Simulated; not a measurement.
# As2Li6, PBE: a self-consistent calculation at fixed positions

Program: an electronic-structure code (development build), plane waves with its own PAW datasets. The cell matches entry 1010288 of the Crystallography Open Database, at 0.992 times its volume per atom.

## Input

Lengths are in Å, energies in eV and positions fractional. Keys for the starting density, mixing and convergence are left out.

```yaml
crystal:
  lattice:
    - [2.187268, 3.788456, 0.0]
    - [-2.187268, 3.788456, 0.0]
    - [0.0, 0.0, 7.787811]
  atoms:
    - { symbol: As, position: [0.3333, 0.3334, 0.25] }
    - { symbol: As, position: [0.6666, 0.6667, 0.75] }
    - { symbol: Li, position: [0.0, 0.0, 0.25] }
    - { symbol: Li, position: [0.0, 0.0, 0.75] }
    - { symbol: Li, position: [0.3333, 0.3334, 0.597] }
    - { symbol: Li, position: [0.6666, 0.6667, 0.097] }
    - { symbol: Li, position: [0.3333, 0.3334, 0.903] }
    - { symbol: Li, position: [0.6667, 0.6667, 0.403] }
kpoints:
  mp_grid: { grid: [5, 5, 3], shift: [0.0, 0.0, 0.0] }
magnetization:
  spin_polarized: false
scf:
  occupations: { method: fermi_dirac }
  lower_state_search: "off"
hamiltonian:
  pseudopotentials: { kind: paw }
  xc: pbe
basis:
  ecutwfc: 420
```

## Result

- Free energy: -10946.0696 eV per cell, -1368.2587 eV per atom (its zero depends on the PAW datasets)
- Energy extrapolated to zero smearing: -10946.0694 eV per cell
- Valence electrons: 48
- k-points at the start of the run: 38
- Spin: not polarised

Electrons near each atom are the smooth valence density's integral over a sphere (radii in Å: As 1.40, Li 1.40). The spheres may overlap, only waves up to 11 Å⁻¹ are summed, and the values aren't ionic charges.

| Atom | Electrons |
|---|---|
| As 1 | 14.14 |
| As 2 | 14.14 |
| Li 3 | 2.88 |
| Li 4 | 2.88 |
| Li 5 | 2.70 |
| Li 6 | 2.70 |
| Li 7 | 2.70 |
| Li 8 | 2.70 |

Long-wave Fourier components of the smooth valence density, as its integral over the cell times exp(-iG·r), in electrons:

| h k l | d, Å | Re | Im |
|---|---|---|---|
| 0 0 2 | 3.894 | -25.0 | 0.00 |
| 1 0 0 | 3.788 | -11.7 | 0.00 |
| 0 1 0 | 3.788 | -11.7 | 0.00 |
| 1 1 0 | 3.788 | -11.7 | 0.00 |
| 1 0 1 | 3.407 | -15.1 | -0.01 |
| 1 0 -1 | 3.407 | 15.1 | 0.00 |
| 0 1 1 | 3.407 | -15.1 | 0.00 |
| 0 1 -1 | 3.407 | 15.1 | 0.00 |
| 1 1 1 | 3.407 | 15.1 | 0.00 |
| 1 1 -1 | 3.407 | -15.1 | 0.00 |
| 0 1 2 | 2.715 | 4.61 | 0.00 |
| 0 1 -2 | 2.715 | 4.61 | 0.00 |
| 1 0 2 | 2.715 | 4.61 | 0.00 |
| 1 0 -2 | 2.715 | 4.61 | 0.00 |

This state isn't known to be the ground state.
